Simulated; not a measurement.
# Cr4P4O12, PBE +U: a self-consistent calculation at fixed positions

Program: an electronic-structure code (development build), plane waves with its own PAW datasets. The cell is a known structure type with other elements put in, at an estimated volume. It was generated, and needn't be a real material.

## Input

Lengths are in Å, energies in eV and positions fractional. Keys for the starting density, mixing and convergence are left out.

```yaml
crystal:
  lattice:
    - [2.53940326, 1.4661274, 5.54744663]
    - [-2.53940326, 4.39838319, 0.0]
    - [7.61820977, -1.4661274, -5.54744663]
  atoms:
    - { symbol: Cr, position: [0.0, 0.0, 0.0], spin: 3.0 }
    - { symbol: Cr, position: [0.5, 0.0, 0.5], spin: 3.0 }
    - { symbol: Cr, position: [0.0, 0.5, 0.5], spin: -3.0 }
    - { symbol: Cr, position: [0.5, 0.5, 0.0], spin: -3.0 }
    - { symbol: P, position: [0.0, 0.75, 0.25] }
    - { symbol: P, position: [0.5, 0.75, 0.75] }
    - { symbol: P, position: [0.0, 0.25, 0.75] }
    - { symbol: P, position: [0.5, 0.25, 0.25] }
    - { symbol: O, position: [0.134875, 0.75, 0.384875] }
    - { symbol: O, position: [0.634875, 0.75, 0.884875] }
    - { symbol: O, position: [0.0, 0.01975, 0.25] }
    - { symbol: O, position: [0.5, 0.01975, 0.75] }
    - { symbol: O, position: [0.365125, 0.48025, 0.615125] }
    - { symbol: O, position: [0.865125, 0.48025, 0.115125] }
    - { symbol: O, position: [0.365125, 0.25, 0.115125] }
    - { symbol: O, position: [0.865125, 0.25, 0.615125] }
    - { symbol: O, position: [0.0, 0.98025, 0.75] }
    - { symbol: O, position: [0.5, 0.98025, 0.25] }
    - { symbol: O, position: [0.134875, 0.51975, 0.884875] }
    - { symbol: O, position: [0.634875, 0.51975, 0.384875] }
kpoints:
  mp_grid: { grid: [3, 4, 3], shift: [0.0, 0.5, 0.0] }
magnetization:
  spin_polarized: true
scf:
  occupations: { method: cold, width: 0.0171 }
hamiltonian:
  pseudopotentials: { kind: paw }
  xc: pbe
  hubbard:
    projectors: all-electron-ortho-atomic
    sites: [{ species: Cr, l: d, u_eff: 1.13 }]
basis:
  ecutwfc: 420
```

## Result

- Free energy: -23328.0798 eV per cell, -1166.4040 eV per atom (its zero depends on the PAW datasets)
- Energy extrapolated to zero smearing: -23328.0795 eV per cell
- Valence electrons: 148
- k-points at the start of the run: 18
- Spin: collinear
- Total spin moment of the cell: about 0.0 μB

Electrons near each atom are the smooth valence density's integral over a sphere (radii in Å: Cr 1.40, P 1.39, O 0.95). The spheres may overlap, only waves up to 11 Å⁻¹ are summed, and the values aren't ionic charges. The spin moments are the program's own, from other spheres that don't overlap.

| Atom | Electrons | Spin moment, μB |
|---|---|---|
| Cr 1 | 12.96 | 3.83 |
| Cr 2 | 12.96 | 3.83 |
| Cr 3 | 12.96 | -3.83 |
| Cr 4 | 12.96 | -3.83 |
| P 5 | 11.25 | 0.00 |
| P 6 | 11.25 | 0.00 |
| P 7 | 11.25 | 0.00 |
| P 8 | 11.25 | 0.00 |
| O 9 | 6.06 | 0.00 |
| O 10 | 6.06 | 0.00 |
| O 11 | 6.06 | 0.00 |
| O 12 | 6.06 | 0.00 |
| O 13 | 6.06 | 0.00 |
| O 14 | 6.06 | 0.00 |
| O 15 | 6.06 | 0.00 |
| O 16 | 6.06 | 0.00 |
| O 17 | 6.06 | 0.00 |
| O 18 | 6.06 | 0.00 |
| O 19 | 6.06 | 0.00 |
| O 20 | 6.06 | 0.00 |

Long-wave Fourier components of the smooth valence density, as its integral over the cell times exp(-iG·r), in electrons:

| h k l | d, Å | Re | Im |
|---|---|---|---|
| 1 1 -1 | 3.889 | 18.3 | 0.00 |
| 1 -1 1 | 3.889 | 18.3 | 0.00 |
| 0 0 2 | 3.889 | 18.3 | 0.00 |
| 1 -1 -1 | 3.023 | 58.4 | 0.00 |
| 2 0 0 | 3.022 | 58.4 | 0.00 |
| 1 1 -3 | 3.022 | 58.4 | 0.00 |
| 2 0 -2 | 2.774 | -21.0 | 0.00 |
| 0 2 -2 | 2.539 | 18.5 | 0.00 |
| 1 1 1 | 2.539 | 18.5 | 0.00 |
| 1 -1 3 | 2.539 | 18.5 | 0.00 |
| 1 -2 1 | 2.309 | 32.4 | 0.00 |
| 0 1 2 | 2.309 | -32.4 | 0.00 |
| 1 2 -3 | 2.309 | -32.4 | 0.00 |
| 2 1 0 | 2.309 | 32.4 | 0.00 |

This state isn't known to be the ground state.
